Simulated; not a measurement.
# Cl7BrSn4, r2SCAN: a self-consistent calculation at fixed positions

Program: an electronic-structure code (development build), plane waves with its own PAW datasets. The cell is a crystal's, with a point defect. It was generated, and needn't be a real material.

## Input

Lengths are in Å, energies in eV and positions fractional. Keys for the starting density, mixing and convergence are left out.

```yaml
crystal:
  lattice:
    - [7.788499, 0.084481, 0.102447]
    - [0.099809, 9.301173, -0.026556]
    - [0.058237, -0.012777, 4.54051]
  atoms:
    - { symbol: Cl, position: [0.054401, 0.863371, 0.271208] }
    - { symbol: Cl, position: [0.973873, 0.181243, 0.780928] }
    - { symbol: Cl, position: [0.498298, 0.642662, 0.276598] }
    - { symbol: Cl, position: [0.472551, 0.356261, 0.831758] }
    - { symbol: Cl, position: [0.638467, 0.05069, 0.28379] }
    - { symbol: Br, position: [0.344967, 0.940939, 0.7081] }
    - { symbol: Cl, position: [0.15761, 0.433532, 0.220025] }
    - { symbol: Cl, position: [0.812819, 0.536514, 0.799879] }
    - { symbol: Sn, position: [0.259329, 0.045366, 0.248873] }
    - { symbol: Sn, position: [0.776167, 0.972204, 0.72896] }
    - { symbol: Sn, position: [0.734684, 0.421871, 0.278889] }
    - { symbol: Sn, position: [0.288126, 0.610604, 0.709353] }
kpoints:
  mp_grid: { grid: [3, 2, 4], shift: [0.0, 0.5, 0.0] }
magnetization:
  spin_polarized: false
scf:
  occupations: { method: fermi_dirac, width: 0.0467 }
  lower_state_search: "off"
hamiltonian:
  pseudopotentials: { kind: paw }
  xc: r2scan
basis:
  ecutwfc: 500
```

## Result

- Free energy: -34542.4479 eV per cell, -2878.5373 eV per atom (its zero depends on the PAW datasets)
- Energy extrapolated to zero smearing: -34542.4479 eV per cell
- Valence electrons: 112
- k-points at the start of the run: 12
- Spin: not polarised

Electrons near each atom are the smooth valence density's integral over a sphere (radii in Å: Cl 1.28, Br 1.40, Sn 1.40). The spheres may overlap, only waves up to 11 Å⁻¹ are summed, and the values aren't ionic charges.

| Atom | Electrons |
|---|---|
| Cl 1 | 6.29 |
| Cl 2 | 6.19 |
| Cl 3 | 6.25 |
| Cl 4 | 6.19 |
| Cl 5 | 6.30 |
| Br 6 | 6.31 |
| Cl 7 | 6.17 |
| Cl 8 | 6.27 |
| Sn 9 | 12.25 |
| Sn 10 | 12.04 |
| Sn 11 | 11.95 |
| Sn 12 | 11.90 |

Long-wave Fourier components of the smooth valence density, as its integral over the cell times exp(-iG·r), in electrons:

| h k l | d, Å | Re | Im |
|---|---|---|---|
| 0 1 0 | 9.299 | 2.34 | -1.27 |
| 1 0 0 | 7.785 | -4.75 | -1.87 |
| 1 1 0 | 6.034 | 14.8 | -4.96 |
| 1 -1 0 | 5.907 | -2.80 | 0.15 |
| 0 2 0 | 4.650 | 36.1 | -0.64 |
| 0 0 1 | 4.539 | -3.51 | -1.54 |
| 0 1 -1 | 4.089 | 3.37 | -4.81 |
| 0 1 1 | 4.069 | -9.43 | -5.04 |
| 1 2 0 | 4.031 | -16.2 | 10.6 |
| 1 0 1 | 3.967 | -1.85 | 1.47 |
| 1 -2 0 | 3.954 | 11.7 | 1.48 |
| 2 0 0 | 3.893 | -27.3 | 5.31 |
| 1 0 -1 | 3.878 | 5.22 | -1.46 |
| 1 1 1 | 3.656 | -21.7 | 4.68 |

This state isn't known to be the ground state.
